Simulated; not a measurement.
# Hg2Se6Ce2Cs2, r2SCAN: a self-consistent calculation at fixed positions

Program: an electronic-structure code (development build), plane waves with its own PAW datasets. The cell is a crystal's, with a point defect. It was generated, and needn't be a real material.

## Input

Lengths are in Å, energies in eV and positions fractional. Keys for the starting density, mixing and convergence are left out.

```yaml
crystal:
  lattice:
    - [4.508543, 0.024645, 0.142475]
    - [2.209835, -7.561929, 0.116379]
    - [-0.368795, 0.064805, -11.685113]
  atoms:
    - { symbol: Hg, position: [0.4587, 0.081257, 0.748439] }
    - { symbol: Hg, position: [0.548099, 0.909619, 0.252772] }
    - { symbol: Se, position: [0.999143, 0.987343, 0.997714] }
    - { symbol: Ce, position: [0.005195, 0.000459, 0.490297] }
    - { symbol: Cs, position: [0.749698, 0.510376, 0.751077] }
    - { symbol: Cs, position: [0.262876, 0.475806, 0.250705] }
    - { symbol: Se, position: [0.381609, 0.247771, 0.947845] }
    - { symbol: Se, position: [0.612863, 0.764512, 0.454081] }
    - { symbol: Ce, position: [0.616235, 0.756929, 0.049964] }
    - { symbol: Se, position: [0.364733, 0.249751, 0.552356] }
    - { symbol: Se, position: [0.068478, 0.874132, 0.754031] }
    - { symbol: Se, position: [0.928052, 0.126631, 0.248985] }
kpoints:
  mp_grid: { grid: [4, 3, 2], shift: [0.5, 0.5, 0.0] }
magnetization:
  spin_polarized: false
scf:
  occupations: { method: fermi_dirac }
  lower_state_search: standard
hamiltonian:
  pseudopotentials: { kind: paw }
  xc: r2scan
basis:
  ecutwfc: 500
```

## Result

- Free energy: -85084.7746 eV per cell, -7090.3979 eV per atom (its zero depends on the PAW datasets)
- Energy extrapolated to zero smearing: -85084.5331 eV per cell
- Valence electrons: 178
- k-points at the start of the run: 12
- Spin: not polarised

Electrons near each atom are the smooth valence density's integral over a sphere (radii in Å: Hg 1.40, Se 1.40, Ce 1.40, Cs 1.40). The spheres may overlap, only waves up to 11 Å⁻¹ are summed, and the values aren't ionic charges.

| Atom | Electrons |
|---|---|
| Hg 1 | 18.59 |
| Hg 2 | 18.82 |
| Se 3 | 14.92 |
| Ce 4 | 9.20 |
| Cs 5 | 6.69 |
| Cs 6 | 6.67 |
| Se 7 | 14.89 |
| Se 8 | 15.11 |
| Ce 9 | 9.36 |
| Se 10 | 15.04 |
| Se 11 | 14.96 |
| Se 12 | 14.99 |

Long-wave Fourier components of the smooth valence density, as the integral over the cell of the density times exp(-iG·r), in electrons:

| h k l | d, Å | Re | Im |
|---|---|---|---|
| 0 0 1 | 11.667 | 0.07 | 1.78 |
| 0 1 0 | 7.574 | 65.1 | -3.82 |
| 0 1 -1 | 6.388 | -7.91 | -3.45 |
| 0 1 1 | 6.318 | 17.0 | -4.44 |
| 0 0 2 | 5.833 | -11.2 | 5.04 |
| 0 1 -2 | 4.649 | -9.60 | -5.41 |
| 0 1 2 | 4.595 | -17.3 | -1.28 |
| 1 0 0 | 4.329 | -20.2 | -4.77 |
| 1 1 0 | 4.301 | -19.5 | 4.80 |
| 1 0 -1 | 4.137 | -9.26 | -1.43 |
| 1 1 -1 | 4.122 | 29.1 | 8.48 |
| 1 0 1 | 3.985 | 30.2 | -4.06 |
| 1 1 1 | 3.954 | -4.99 | 4.16 |
| 0 0 3 | 3.889 | 1.80 | 5.61 |

This state isn't known to be the ground state. Spin polarisation was switched off, and a magnetic state may lie much lower.
